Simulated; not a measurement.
# Se6, a composed functional: a self-consistent calculation at fixed positions

Program: an electronic-structure code (development build), plane waves with its own PAW datasets. The cell is strained, with displaced atoms. It was generated, and needn't be a real material.

## Input

Lengths are in Å, energies in eV and positions fractional. Keys for the starting density, mixing and convergence are left out.

```yaml
crystal:
  lattice:
    - [4.224138, 0.000318, -4.892138]
    - [-2.097277, 3.707843, 0.012766]
    - [4.225804, 0.034806, 4.893604]
  atoms:
    - { symbol: Se, position: [0.439488, 0.008184, 0.769063] }
    - { symbol: Se, position: [0.940344, 0.999509, 0.277946] }
    - { symbol: Se, position: [0.180312, 0.216379, 0.827788] }
    - { symbol: Se, position: [0.667168, 0.221132, 0.338303] }
    - { symbol: Se, position: [0.389899, 0.767409, 0.381896] }
    - { symbol: Se, position: [0.882755, 0.785912, 0.890317] }
kpoints:
  mp_grid: { grid: [3, 5, 3], shift: [0.0, 0.0, 0.0] }
magnetization:
  spin_polarized: false
scf:
  occupations: { method: fermi_dirac }
  lower_state_search: "off"
hamiltonian:
  pseudopotentials: { kind: paw }
  xc: { exchange: r2scan, correlation: pbe }
basis:
  ecutwfc: 500
```

## Result

- Free energy: -32864.9942 eV per cell, -5477.4990 eV per atom (its zero depends on the PAW datasets)
- Energy extrapolated to zero smearing: -32864.9941 eV per cell
- Valence electrons: 96
- k-points at the start of the run: 23
- Spin: not polarised

Electrons near each atom are the smooth valence density's integral over a sphere (radii in Å: Se 1.40). The spheres may overlap, only waves up to 11 Å⁻¹ are summed, and the values aren't ionic charges.

| Atom | Electrons |
|---|---|
| Se 1 | 15.25 |
| Se 2 | 15.12 |
| Se 3 | 15.21 |
| Se 4 | 15.13 |
| Se 5 | 15.12 |
| Se 6 | 15.07 |

Long-wave Fourier components of the smooth valence density, as its integral over the cell times exp(-iG·r), in electrons:

| h k l | d, Å | Re | Im |
|---|---|---|---|
| 0 0 1 | 5.899 | -1.08 | 0.02 |
| 1 0 0 | 5.878 | -1.42 | -0.12 |
| 1 0 -1 | 4.893 | -1.07 | 0.64 |
| 1 -1 0 | 3.914 | 1.93 | -0.49 |
| 0 1 -1 | 3.897 | -1.16 | -0.43 |
| 0 1 0 | 3.716 | 33.0 | -0.51 |
| 1 0 1 | 3.686 | 33.0 | -0.62 |
| 1 -1 1 | 3.660 | 35.7 | 0.75 |
| 1 0 -2 | 2.987 | 1.89 | 2.63 |
| 2 0 -1 | 2.979 | -1.07 | 3.29 |
| 1 -1 -1 | 2.970 | 7.66 | -17.5 |
| 1 1 -1 | 2.950 | -26.6 | 47.8 |
| 0 0 2 | 2.949 | -28.3 | 46.0 |
| 2 0 0 | 2.939 | 6.25 | 18.2 |

This state isn't known to be the ground state.
